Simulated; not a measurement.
# Si2La2Te2, r2SCAN: a self-consistent calculation at fixed positions

Program: an electronic-structure code (development build), plane waves with its own PAW datasets. The cell is a known structure type with other elements put in, at an estimated volume. It was generated, and needn't be a real material.

## Input

Lengths are in Å, energies in eV and positions fractional. Keys for the starting density, mixing and convergence are left out.

```yaml
crystal:
  lattice:
    - [3.90254, 0.0, 0.0]
    - [0.0, 3.90254, 0.0]
    - [0.0, 0.0, 10.04069]
  atoms:
    - { symbol: Si, position: [0.0, 0.0, 0.0] }
    - { symbol: Si, position: [0.5, 0.5, 0.0] }
    - { symbol: La, position: [0.0, 0.5, 0.225] }
    - { symbol: La, position: [0.5, 0.0, 0.775] }
    - { symbol: Te, position: [0.0, 0.5, 0.636] }
    - { symbol: Te, position: [0.5, 0.0, 0.364] }
kpoints:
  mp_grid: { grid: [5, 5, 2], shift: [0.5, 0.5, 0.0] }
magnetization:
  spin_polarized: false
scf:
  occupations: { method: fermi_dirac, width: 0.0355 }
  lower_state_search: "off"
hamiltonian:
  pseudopotentials: { kind: paw }
  xc: r2scan
basis:
  ecutwfc: 500
```

## Result

- Free energy: -27801.1746 eV per cell, -4633.5291 eV per atom (its zero depends on the PAW datasets)
- Energy extrapolated to zero smearing: -27801.1555 eV per cell
- Valence electrons: 62
- k-points at the start of the run: 12
- Spin: not polarised

Electrons near each atom are the smooth valence density's integral over a sphere (radii in Å: Si 1.40, La 1.40, Te 1.40). The spheres may overlap, only waves up to 11 Å⁻¹ are summed, and the values aren't ionic charges.

| Atom | Electrons |
|---|---|
| Si 1 | 3.26 |
| Si 2 | 3.26 |
| La 3 | 8.36 |
| La 4 | 8.36 |
| Te 5 | 14.26 |
| Te 6 | 14.26 |

Long-wave Fourier components of the smooth valence density, as its integral over the cell times exp(-iG·r), in electrons:

| h k l | d, Å | Re | Im |
|---|---|---|---|
| 0 0 1 | 10.041 | -9.64 | 0.00 |
| 0 0 2 | 5.020 | -12.5 | 0.00 |
| 0 1 1 | 3.638 | 0.00 | -6.08 |
| 0 1 -1 | 3.638 | 0.00 | 6.08 |
| 1 0 1 | 3.638 | 0.00 | 6.08 |
| 1 0 -1 | 3.638 | 0.00 | -6.08 |
| 0 0 3 | 3.347 | 15.7 | 0.00 |
| 0 1 2 | 3.081 | 0.00 | 21.7 |
| 0 1 -2 | 3.081 | 0.00 | -21.7 |
| 1 0 2 | 3.081 | 0.00 | -21.7 |
| 1 0 -2 | 3.081 | 0.00 | 21.7 |
| 1 1 0 | 2.760 | -22.5 | 0.00 |
| 1 -1 0 | 2.760 | -22.5 | 0.00 |
| 1 1 1 | 2.661 | 11.3 | 0.00 |

This state isn't known to be the ground state.
